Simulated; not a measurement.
# WSr2O6Co, PBE: a self-consistent calculation at fixed positions

Program: an electronic-structure code (development build), plane waves with its own PAW datasets. The cell is disordered. It was generated, and needn't be a real material.

## Input

Lengths are in Å, energies in eV and positions fractional. Keys for the starting density, mixing and convergence are left out.

```yaml
crystal:
  lattice:
    - [5.355859, -0.307338, 0.450951]
    - [1.063946, 5.567681, -0.047756]
    - [-0.318991, -0.74882, 4.089686]
  atoms:
    - { symbol: W, position: [0.031194, 0.377059, 0.61146] }
    - { symbol: Sr, position: [0.571676, 0.219988, 0.296012] }
    - { symbol: Sr, position: [0.529715, 0.674602, 0.917164] }
    - { symbol: O, position: [0.718259, 0.613969, 0.399447] }
    - { symbol: O, position: [0.179212, 0.994749, 0.857011] }
    - { symbol: O, position: [0.275293, 0.94039, 0.362336] }
    - { symbol: O, position: [0.364152, 0.186455, 0.794245] }
    - { symbol: O, position: [0.935877, 0.662357, 0.17074] }
    - { symbol: O, position: [0.090214, 0.737395, 0.889043] }
    - { symbol: Co, position: [0.881104, 0.905159, 0.596999] }
kpoints:
  mp_grid: { grid: [4, 3, 5], shift: [0.5, 0.0, 0.0] }
magnetization:
  spin_polarized: false
scf:
  occupations: { method: fermi_dirac }
  lower_state_search: "off"
hamiltonian:
  pseudopotentials: { kind: paw }
  xc: pbe
basis:
  ecutwfc: 420
```

## Result

- Free energy: -25986.7624 eV per cell, -2598.6762 eV per atom (its zero depends on the PAW datasets)
- Energy extrapolated to zero smearing: -25986.6124 eV per cell
- Valence electrons: 87
- k-points at the start of the run: 30
- Spin: not polarised

Electrons near each atom are the smooth valence density's integral over a sphere (radii in Å: W 1.40, Sr 1.40, O 0.95, Co 1.39). The spheres may overlap, only waves up to 11 Å⁻¹ are summed, and the values aren't ionic charges.

| Atom | Electrons |
|---|---|
| W 1 | 12.12 |
| Sr 2 | 8.34 |
| Sr 3 | 8.37 |
| O 4 | 5.77 |
| O 5 | 5.55 |
| O 6 | 5.50 |
| O 7 | 5.64 |
| O 8 | 5.65 |
| O 9 | 5.73 |
| Co 10 | 17.00 |

Long-wave Fourier components of the smooth valence density, as its integral over the cell times exp(-iG·r), in electrons:

| h k l | d, Å | Re | Im |
|---|---|---|---|
| 0 1 0 | 5.504 | 7.99 | 10.8 |
| 1 0 0 | 5.333 | 14.2 | 2.97 |
| 1 1 0 | 4.120 | -6.97 | 3.68 |
| 0 0 1 | 4.083 | -12.1 | 12.1 |
| 0 1 -1 | 3.653 | -4.76 | -1.01 |
| 1 -1 0 | 3.594 | 10.3 | -15.2 |
| 1 0 1 | 3.312 | -4.16 | -0.17 |
| 1 0 -1 | 3.176 | -16.0 | -21.7 |
| 1 1 -1 | 3.088 | 6.38 | -3.88 |
| 0 1 1 | 3.001 | -4.98 | 9.84 |
| 1 -1 1 | 2.944 | -15.2 | 4.58 |
| 0 2 0 | 2.752 | -2.91 | 4.56 |
| 1 1 1 | 2.742 | 0.98 | -4.09 |
| 2 0 0 | 2.667 | 6.46 | 4.81 |

This state isn't known to be the ground state.
